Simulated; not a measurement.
# Zr2O8Ge2, a composed functional: a self-consistent calculation at fixed positions

Program: an electronic-structure code (development build), plane waves with its own PAW datasets. The cell is strained, with displaced atoms. It was generated, and needn't be a real material.

## Input

Lengths are in Å, energies in eV and positions fractional. Keys for the starting density, mixing and convergence are left out.

```yaml
crystal:
  lattice:
    - [0.112832, 4.747451, -0.104175]
    - [4.925779, 0.112832, -0.030121]
    - [2.551959, 2.543073, -5.52529]
  atoms:
    - { symbol: Zr, position: [0.510187, 0.507826, 0.98661] }
    - { symbol: Zr, position: [0.263296, 0.760493, 0.501931] }
    - { symbol: O, position: [0.256629, 0.377907, 0.822096] }
    - { symbol: O, position: [0.084721, 0.156214, 0.339672] }
    - { symbol: O, position: [0.904448, 0.821361, 0.838664] }
    - { symbol: O, position: [0.525495, 0.48206, 0.359829] }
    - { symbol: O, position: [0.503015, 0.894819, 0.668839] }
    - { symbol: O, position: [0.626458, 0.077322, 0.169318] }
    - { symbol: O, position: [0.829115, 0.455804, 0.664288] }
    - { symbol: O, position: [0.195064, 0.712884, 0.159496] }
    - { symbol: Ge, position: [0.000187, 0.979859, 0.032766] }
    - { symbol: Ge, position: [0.720359, 0.258353, 0.485262] }
kpoints:
  mp_grid: { grid: [4, 4, 4], shift: [0.5, 0.0, 0.5] }
magnetization:
  spin_polarized: false
scf:
  occupations: { method: fermi_dirac, width: 0.012 }
  lower_state_search: "off"
hamiltonian:
  pseudopotentials: { kind: paw }
  xc:
    exchange: { pbe: { weight: 1.0, kappa: 0.993, mu: 0.1067 } }
    correlation: pbesol
basis:
  ecutwfc: 420
```

## Result

- Free energy: -21211.6631 eV per cell, -1767.6386 eV per atom (its zero depends on the PAW datasets)
- Energy extrapolated to zero smearing: -21211.6631 eV per cell
- Valence electrons: 100
- k-points at the start of the run: 32
- Spin: not polarised

Electrons near each atom are the smooth valence density's integral over a sphere (radii in Å: Zr 1.40, O 0.95, Ge 1.40). The spheres may overlap, only waves up to 11 Å⁻¹ are summed, and the values aren't ionic charges.

| Atom | Electrons |
|---|---|
| Zr 1 | 10.35 |
| Zr 2 | 10.28 |
| O 3 | 5.70 |
| O 4 | 5.77 |
| O 5 | 5.70 |
| O 6 | 5.94 |
| O 7 | 5.80 |
| O 8 | 5.80 |
| O 9 | 5.69 |
| O 10 | 5.84 |
| Ge 11 | 14.20 |
| Ge 12 | 15.00 |

Long-wave Fourier components of the smooth valence density, as the integral over the cell of the density times exp(-iG·r), in electrons:

| h k l | d, Å | Re | Im |
|---|---|---|---|
| 0 0 1 | 5.454 | -1.26 | -1.70 |
| 0 1 1 | 4.504 | 1.09 | 2.60 |
| 0 1 0 | 4.468 | 1.61 | -0.68 |
| 1 0 1 | 4.416 | 5.83 | -5.30 |
| 1 0 0 | 4.282 | -0.73 | 2.90 |
| 1 1 1 | 3.496 | 0.52 | -1.82 |
| 1 -1 0 | 3.338 | 0.35 | -1.38 |
| 1 1 2 | 2.996 | 29.5 | 1.10 |
| 1 0 2 | 2.946 | 3.86 | 4.82 |
| 0 1 2 | 2.939 | 10.6 | -11.2 |
| 0 1 -1 | 2.910 | 10.8 | 14.1 |
| 1 1 0 | 2.893 | 28.4 | 3.65 |
| 1 -1 1 | 2.876 | 26.9 | 1.93 |
| 1 0 -1 | 2.828 | 11.3 | -6.02 |

This state isn't known to be the ground state.
